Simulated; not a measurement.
# SC2H6, r2SCAN: a self-consistent calculation at fixed positions

Program: an electronic-structure code (development build), plane waves with its own PAW datasets. The system is an isolated atom, molecule or cluster in a periodic box.

## Input

Lengths are in Å, energies in eV and positions fractional. Keys for the starting density, mixing and convergence are left out.

```yaml
crystal:
  lattice:
    - [10.906454, 0.0, 0.0]
    - [0.0, 9.803394, 0.0]
    - [0.0, 0.0, 10.176238]
  atoms:
    - { symbol: S, position: [0.658512002, 0.587734639, 0.486205725] }
    - { symbol: C, position: [0.53882126, 0.468180192, 0.534568289] }
    - { symbol: C, position: [0.415046608, 0.539362379, 0.52385196] }
    - { symbol: H, position: [0.609930035, 0.620088385, 0.365992133] }
    - { symbol: H, position: [0.554816558, 0.435524, 0.634007867] }
    - { symbol: H, position: [0.541393329, 0.379911615, 0.471988737] }
    - { symbol: H, position: [0.341487998, 0.465334225, 0.544445977] }
    - { symbol: H, position: [0.411367833, 0.620064572, 0.592022237] }
    - { symbol: H, position: [0.402233424, 0.575201393, 0.424997668] }
kpoints:
  mp_grid: { grid: [1, 1, 1], shift: [0.0, 0.0, 0.0] }
magnetization:
  spin_polarized: false
scf:
  occupations: { method: gaussian, width: 0.0804 }
  lower_state_search: "off"
hamiltonian:
  pseudopotentials: { kind: paw }
  xc: r2scan
basis:
  ecutwfc: 500
```

## Result

- Free energy: -1505.9686 eV per cell, -167.3298 eV per atom (its zero depends on the PAW datasets)
- Energy extrapolated to zero smearing: -1505.9686 eV per cell
- Valence electrons: 20
- k-points at the start of the run: 1
- Spin: not polarised

Electrons near each atom are the smooth valence density's integral over a sphere (radii in Å: S 1.32, C 1.06, H 0.66). The spheres may overlap, only waves up to 11 Å⁻¹ are summed, and the values aren't ionic charges.

| Atom | Electrons |
|---|---|
| S 1 | 5.63 |
| C 2 | 4.56 |
| C 3 | 4.69 |
| H 4 | 0.74 |
| H 5 | 0.90 |
| H 6 | 0.91 |
| H 7 | 0.87 |
| H 8 | 0.93 |
| H 9 | 0.90 |

Long-wave Fourier components of the smooth valence density, as its integral over the cell times exp(-iG·r), in electrons:

| h k l | d, Å | Re | Im |
|---|---|---|---|
| 1 0 0 | 10.906 | -14.7 | 3.11 |
| 0 0 1 | 10.176 | -17.9 | 1.11 |
| 0 1 0 | 9.803 | -16.9 | 3.66 |
| 1 0 1 | 7.441 | 14.1 | -3.91 |
| 1 0 -1 | 7.441 | 12.2 | -1.48 |
| 1 1 0 | 7.291 | 11.1 | -4.03 |
| 1 -1 0 | 7.291 | 13.9 | -0.23 |
| 0 1 1 | 7.060 | 15.9 | -4.36 |
| 0 1 -1 | 7.060 | 14.5 | -2.08 |
| 1 1 1 | 5.927 | -11.2 | 5.26 |
| 1 1 -1 | 5.927 | -8.78 | 1.67 |
| 1 -1 1 | 5.927 | -12.8 | 0.78 |
| 1 -1 -1 | 5.927 | -12.3 | -0.41 |
| 2 0 0 | 5.453 | 4.51 | -2.24 |

This state isn't known to be the ground state.
